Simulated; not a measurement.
# Ca2C2O6, a composed functional: a self-consistent calculation at fixed positions

Program: an electronic-structure code (development build), plane waves with its own PAW datasets. The cell is a slab in vacuum. It was generated, and needn't be a real material.

## Input

Lengths are in Å, energies in eV and positions fractional. Keys for the starting density, mixing and convergence are left out.

```yaml
crystal:
  lattice:
    - [6.232194, 0.0, 0.0]
    - [1.568004, -4.639596, 0.0]
    - [0.0, 0.0, 20.21556444]
  atoms:
    - { symbol: Ca, position: [0.899419, 0.7311, 0.52390172] }
    - { symbol: Ca, position: [0.479385, 0.453891, 0.42162151] }
    - { symbol: C, position: [0.600579, 0.391437, 0.5795319] }
    - { symbol: C, position: [0.189256, 0.088661, 0.47744405] }
    - { symbol: O, position: [0.717443, 0.685799, 0.4204681] }
    - { symbol: O, position: [0.605498, 0.640587, 0.57280695] }
    - { symbol: O, position: [0.655919, 0.241173, 0.52524045] }
    - { symbol: O, position: [0.217037, 0.202166, 0.42532805] }
    - { symbol: O, position: [0.183624, 0.848112, 0.4744061] }
    - { symbol: O, position: [0.15051, 0.22743, 0.52511768] }
kpoints:
  mp_grid: { grid: [3, 4, 1], shift: [0.5, 0.0, 0.0] }
magnetization:
  spin_polarized: false
scf:
  occupations: { method: fermi_dirac }
  lower_state_search: "off"
hamiltonian:
  pseudopotentials: { kind: paw }
  xc: { exchange: slater, correlation: pbe }
efield:
  axis: 3
  dipole_correction: true
  amplitude: -0.298
basis:
  ecutwfc: 420
```

## Result

- Free energy: -7259.8821 eV per cell, -725.9882 eV per atom (its zero depends on the PAW datasets)
- Energy extrapolated to zero smearing: -7259.7495 eV per cell
- Valence electrons: 64
- k-points at the start of the run: 7
- Spin: not polarised

Electrons near each atom are the smooth valence density's integral over a sphere (radii in Å: Ca 1.40, C 1.06, O 0.95). The spheres may overlap, only waves up to 11 Å⁻¹ are summed, and the values aren't ionic charges.

| Atom | Electrons |
|---|---|
| Ca 1 | 8.51 |
| Ca 2 | 8.53 |
| C 3 | 5.11 |
| C 4 | 7.25 |
| O 5 | 5.39 |
| O 6 | 5.90 |
| O 7 | 5.82 |
| O 8 | 5.96 |
| O 9 | 6.09 |
| O 10 | 6.10 |

Long-wave Fourier components of the smooth valence density, as its integral over the cell times exp(-iG·r), in electrons:

| h k l | d, Å | Re | Im |
|---|---|---|---|
| 0 0 1 | 20.216 | -59.3 | -3.80 |
| 0 0 2 | 10.108 | 46.6 | 6.15 |
| 0 0 3 | 6.739 | -29.6 | -6.13 |
| 1 0 0 | 5.904 | -4.90 | 1.15 |
| 1 0 1 | 5.667 | -1.39 | 0.22 |
| 1 0 -1 | 5.667 | 7.89 | -1.42 |
| 1 0 2 | 5.098 | 9.56 | -2.31 |
| 1 0 -2 | 5.098 | -7.34 | 0.65 |
| 0 0 4 | 5.054 | 12.5 | 3.59 |
| 0 1 0 | 4.640 | -7.47 | -0.41 |
| 0 1 1 | 4.522 | 5.31 | 0.63 |
| 0 1 -1 | 4.522 | 6.58 | 0.18 |
| 1 0 3 | 4.441 | -17.5 | 4.43 |
| 1 0 -3 | 4.441 | 4.16 | 0.75 |

This state isn't known to be the ground state.
